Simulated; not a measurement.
# CrF6K2Na, PBEsol: a self-consistent calculation at fixed positions

Program: an electronic-structure code (development build), plane waves with its own PAW datasets. The cell is strained, with displaced atoms. It was generated, and needn't be a real material.

## Input

Lengths are in Å, energies in eV and positions fractional. Keys for the starting density, mixing and convergence are left out.

```yaml
crystal:
  lattice:
    - [-0.07264, 4.144279, 4.012052]
    - [4.061595, 0.011842, 3.92757]
    - [4.167576, 4.165778, -0.094139]
  atoms:
    - { symbol: Cr, position: [0.990482, 0.003481, 0.005765] }
    - { symbol: F, position: [0.765513, 0.233773, 0.216233] }
    - { symbol: F, position: [0.229848, 0.773526, 0.237389] }
    - { symbol: F, position: [0.217819, 0.766634, 0.779652] }
    - { symbol: F, position: [0.75509, 0.229686, 0.770139] }
    - { symbol: F, position: [0.233366, 0.219326, 0.785827] }
    - { symbol: F, position: [0.77858, 0.783822, 0.212689] }
    - { symbol: K, position: [0.247043, 0.244815, 0.256524] }
    - { symbol: K, position: [0.753286, 0.753752, 0.749188] }
    - { symbol: Na, position: [0.499068, 0.500366, 0.489335] }
kpoints:
  mp_grid: { grid: [4, 4, 4], shift: [0.5, 0.5, 0.0] }
magnetization:
  spin_polarized: false
scf:
  occupations: { method: gaussian, width: 0.039 }
  lower_state_search: "off"
hamiltonian:
  pseudopotentials: { kind: paw }
  xc: pbesol
basis:
  ecutwfc: 420
```

## Result

- Free energy: -12668.7651 eV per cell, -1266.8765 eV per atom (its zero depends on the PAW datasets)
- Energy extrapolated to zero smearing: -12668.7472 eV per cell
- Valence electrons: 83
- k-points at the start of the run: 32
- Spin: not polarised

Electrons near each atom are the smooth valence density's integral over a sphere (radii in Å: Cr 1.40, F 0.96, K 1.40, Na 1.40). The spheres may overlap, only waves up to 11 Å⁻¹ are summed, and the values aren't ionic charges.

| Atom | Electrons |
|---|---|
| Cr 1 | 15.07 |
| F 2 | 6.74 |
| F 3 | 6.71 |
| F 4 | 6.71 |
| F 5 | 6.71 |
| F 6 | 6.74 |
| F 7 | 6.78 |
| K 8 | 7.83 |
| K 9 | 7.83 |
| Na 10 | 8.55 |

Long-wave Fourier components of the smooth valence density, as its integral over the cell times exp(-iG·r), in electrons:

| h k l | d, Å | Re | Im |
|---|---|---|---|
| 0 0 1 | 4.824 | 10.3 | -0.85 |
| 1 0 0 | 4.792 | 8.79 | 0.66 |
| 1 1 1 | 4.677 | 7.38 | -0.45 |
| 0 1 0 | 4.660 | 9.76 | -0.28 |
| 1 0 1 | 4.149 | 18.1 | 1.15 |
| 0 1 1 | 4.148 | 18.6 | -0.61 |
| 1 1 0 | 4.014 | 18.8 | 2.04 |
| 1 0 -1 | 2.950 | 16.1 | 1.44 |
| 1 1 2 | 2.945 | 15.4 | -0.82 |
| 1 -1 0 | 2.922 | 15.2 | -0.73 |
| 0 1 -1 | 2.888 | 15.8 | -0.26 |
| 2 1 1 | 2.882 | 14.9 | 2.35 |
| 1 2 1 | 2.824 | 15.1 | 0.09 |
| 0 1 2 | 2.531 | 0.64 | -1.76 |

This state isn't known to be the ground state.
